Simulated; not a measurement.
# Co2Bi2O8S2Cd2, a composed functional: a self-consistent calculation at fixed positions

Program: an electronic-structure code (development build), plane waves with its own PAW datasets. The cell is a stack of two films. It was generated, and needn't be a real material.

## Input

Lengths are in Å, energies in eV and positions fractional. Keys for the starting density, mixing and convergence are left out.

```yaml
crystal:
  lattice:
    - [5.192245, -0.001685, 0.019546]
    - [-0.00148, 4.494291, 0.041722]
    - [0.042994, 0.104506, 11.405186]
  atoms:
    - { symbol: Co, position: [0.585854, 0.487569, 0.046177] }
    - { symbol: Co, position: [0.059966, 0.512855, 0.044842] }
    - { symbol: Bi, position: [0.823587, 0.489048, 0.25601] }
    - { symbol: Bi, position: [0.296855, 0.006989, 0.159658] }
    - { symbol: O, position: [0.641697, 0.927464, 0.620422] }
    - { symbol: O, position: [0.904306, 0.435997, 0.891801] }
    - { symbol: S, position: [0.90999, 0.004277, 0.595072] }
    - { symbol: S, position: [0.589562, 0.527961, 0.894562] }
    - { symbol: O, position: [0.96976, 0.319657, 0.595171] }
    - { symbol: O, position: [0.564441, 0.816859, 0.901292] }
    - { symbol: Cd, position: [0.424778, 0.519166, 0.600817] }
    - { symbol: Cd, position: [0.122905, 0.054849, 0.898619] }
    - { symbol: O, position: [0.084796, 0.879219, 0.705139] }
    - { symbol: O, position: [0.098738, 0.881197, 0.482894] }
    - { symbol: O, position: [0.506899, 0.386, 0.411239] }
    - { symbol: O, position: [0.452701, 0.37916, 0.80007] }
kpoints:
  mp_grid: { grid: [4, 4, 2], shift: [0.5, 0.0, 0.5] }
magnetization:
  spin_polarized: false
scf:
  occupations: { method: gaussian, width: 0.1469 }
  lower_state_search: "off"
hamiltonian:
  pseudopotentials: { kind: paw }
  xc: { exchange: r2scan, correlation: pbesol }
basis:
  ecutwfc: 500
```

## Result

- Free energy: -58037.1739 eV per cell, -3627.3234 eV per atom (its zero depends on the PAW datasets)
- Energy extrapolated to zero smearing: -58037.1394 eV per cell
- Valence electrons: 164
- k-points at the start of the run: 16
- Spin: not polarised

Electrons near each atom are the smooth valence density's integral over a sphere (radii in Å: Co 1.39, Bi 1.40, O 0.95, S 1.32, Cd 1.40). The spheres may overlap, only waves up to 11 Å⁻¹ are summed, and the values aren't ionic charges.

| Atom | Electrons |
|---|---|
| Co 1 | 17.47 |
| Co 2 | 16.66 |
| Bi 3 | 12.63 |
| Bi 4 | 12.72 |
| O 5 | 5.98 |
| O 6 | 5.82 |
| S 7 | 8.81 |
| S 8 | 10.22 |
| O 9 | 5.99 |
| O 10 | 6.23 |
| Cd 11 | 18.42 |
| Cd 12 | 18.67 |
| O 13 | 5.78 |
| O 14 | 5.61 |
| O 15 | 5.41 |
| O 16 | 5.97 |

Long-wave Fourier components of the smooth valence density, as its integral over the cell times exp(-iG·r), in electrons:

| h k l | d, Å | Re | Im |
|---|---|---|---|
| 0 0 1 | 11.403 | 28.0 | 15.9 |
| 0 0 2 | 5.702 | 26.2 | -20.1 |
| 1 0 0 | 5.192 | -0.19 | -10.8 |
| 1 0 1 | 4.739 | 17.8 | -5.55 |
| 1 0 -1 | 4.712 | 2.23 | -2.30 |
| 0 1 0 | 4.494 | -30.4 | -3.86 |
| 0 1 1 | 4.207 | -10.0 | 7.29 |
| 0 1 -1 | 4.155 | -7.44 | -14.7 |
| 1 0 2 | 3.853 | -4.27 | 5.27 |
| 1 0 -2 | 3.825 | 4.44 | -14.9 |
| 0 0 3 | 3.801 | 5.16 | 26.7 |
| 0 1 2 | 3.561 | -9.40 | 17.1 |
| 0 1 -2 | 3.498 | -23.8 | -14.9 |
| 1 -1 0 | 3.399 | 22.9 | -20.1 |

This state isn't known to be the ground state.
